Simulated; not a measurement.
# O12Ga4In4, a composed functional: a self-consistent calculation at fixed positions

Program: an electronic-structure code (development build), plane waves with its own PAW datasets. The cell is disordered. It was generated, and needn't be a real material.

## Input

Lengths are in Å, energies in eV and positions fractional. Keys for the starting density, mixing and convergence are left out.

```yaml
crystal:
  lattice:
    - [6.83256, 1.87221, 0.355141]
    - [-0.197257, 7.266727, -0.480309]
    - [0.398246, -0.844151, 5.041641]
  atoms:
    - { symbol: O, position: [0.348334, 0.553811, 0.5162] }
    - { symbol: O, position: [0.056608, 0.768739, 0.902987] }
    - { symbol: O, position: [0.322203, 0.790535, 0.816497] }
    - { symbol: O, position: [0.353914, 0.251398, 0.928293] }
    - { symbol: O, position: [0.607651, 0.777515, 0.149686] }
    - { symbol: O, position: [0.730733, 0.623899, 0.365523] }
    - { symbol: O, position: [0.374183, 0.040107, 0.626749] }
    - { symbol: O, position: [0.143093, 0.471464, 0.663862] }
    - { symbol: O, position: [0.031585, 0.691809, 0.53727] }
    - { symbol: O, position: [0.13629, 0.236972, 0.755085] }
    - { symbol: O, position: [0.916881, 0.147207, 0.815276] }
    - { symbol: O, position: [0.545361, 0.076873, 0.129341] }
    - { symbol: Ga, position: [0.530176, 0.268456, 0.552687] }
    - { symbol: Ga, position: [0.226178, 0.199286, 0.311686] }
    - { symbol: Ga, position: [0.03654, 0.491503, 0.128447] }
    - { symbol: Ga, position: [0.811916, 0.551476, 0.75258] }
    - { symbol: In, position: [0.717141, 0.927535, 0.680159] }
    - { symbol: In, position: [0.62117, 0.374404, 0.077916] }
    - { symbol: In, position: [0.26659, 0.806402, 0.292116] }
    - { symbol: In, position: [0.891458, 0.062989, 0.242662] }
kpoints:
  mp_grid: { grid: [3, 3, 4], shift: [0.5, 0.0, 0.5] }
magnetization:
  spin_polarized: false
scf:
  occupations: { method: fermi_dirac }
  lower_state_search: "off"
hamiltonian:
  pseudopotentials: { kind: paw }
  xc: { exchange: rpbe, correlation: lda }
basis:
  ecutwfc: 420
```

## Result

- Free energy: -44826.5126 eV per cell, -2241.3256 eV per atom (its zero depends on the PAW datasets)
- Energy extrapolated to zero smearing: -44826.3232 eV per cell
- Valence electrons: 176
- k-points at the start of the run: 18
- Spin: not polarised

Electrons near each atom are the smooth valence density's integral over a sphere (radii in Å: O 0.95, Ga 1.40, In 1.40). The spheres may overlap, only waves up to 11 Å⁻¹ are summed, and the values aren't ionic charges.

| Atom | Electrons |
|---|---|
| O 1 | 5.45 |
| O 2 | 5.44 |
| O 3 | 5.34 |
| O 4 | 5.52 |
| O 5 | 5.42 |
| O 6 | 5.53 |
| O 7 | 5.49 |
| O 8 | 5.46 |
| O 9 | 5.52 |
| O 10 | 5.43 |
| O 11 | 5.52 |
| O 12 | 5.55 |
| Ga 13 | 12.04 |
| Ga 14 | 11.99 |
| Ga 15 | 11.84 |
| Ga 16 | 11.86 |
| In 17 | 11.33 |
| In 18 | 11.41 |
| In 19 | 11.28 |
| In 20 | 11.45 |

Long-wave Fourier components of the smooth valence density, as the integral over the cell of the density times exp(-iG·r), in electrons:

| h k l | d, Å | Re | Im |
|---|---|---|---|
| 0 1 0 | 6.843 | -3.52 | -9.67 |
| 1 0 0 | 6.826 | 2.46 | -2.75 |
| 1 1 0 | 5.620 | -14.3 | 9.87 |
| 0 0 1 | 4.938 | -4.32 | -0.67 |
| 0 1 -1 | 4.608 | -1.08 | 1.79 |
| 1 -1 0 | 4.305 | -5.76 | -12.1 |
| 1 0 1 | 4.302 | -0.12 | 10.2 |
| 1 1 -1 | 3.897 | 9.78 | 1.56 |
| 1 0 -1 | 3.755 | 13.9 | 5.73 |
| 1 -1 1 | 3.746 | -3.83 | -0.40 |
| 0 1 1 | 3.589 | -5.11 | -7.51 |
| 1 1 1 | 3.547 | -4.28 | -16.9 |
| 1 2 0 | 3.439 | 18.1 | 9.92 |
| 2 1 0 | 3.432 | -9.55 | 0.05 |

This state isn't known to be the ground state.
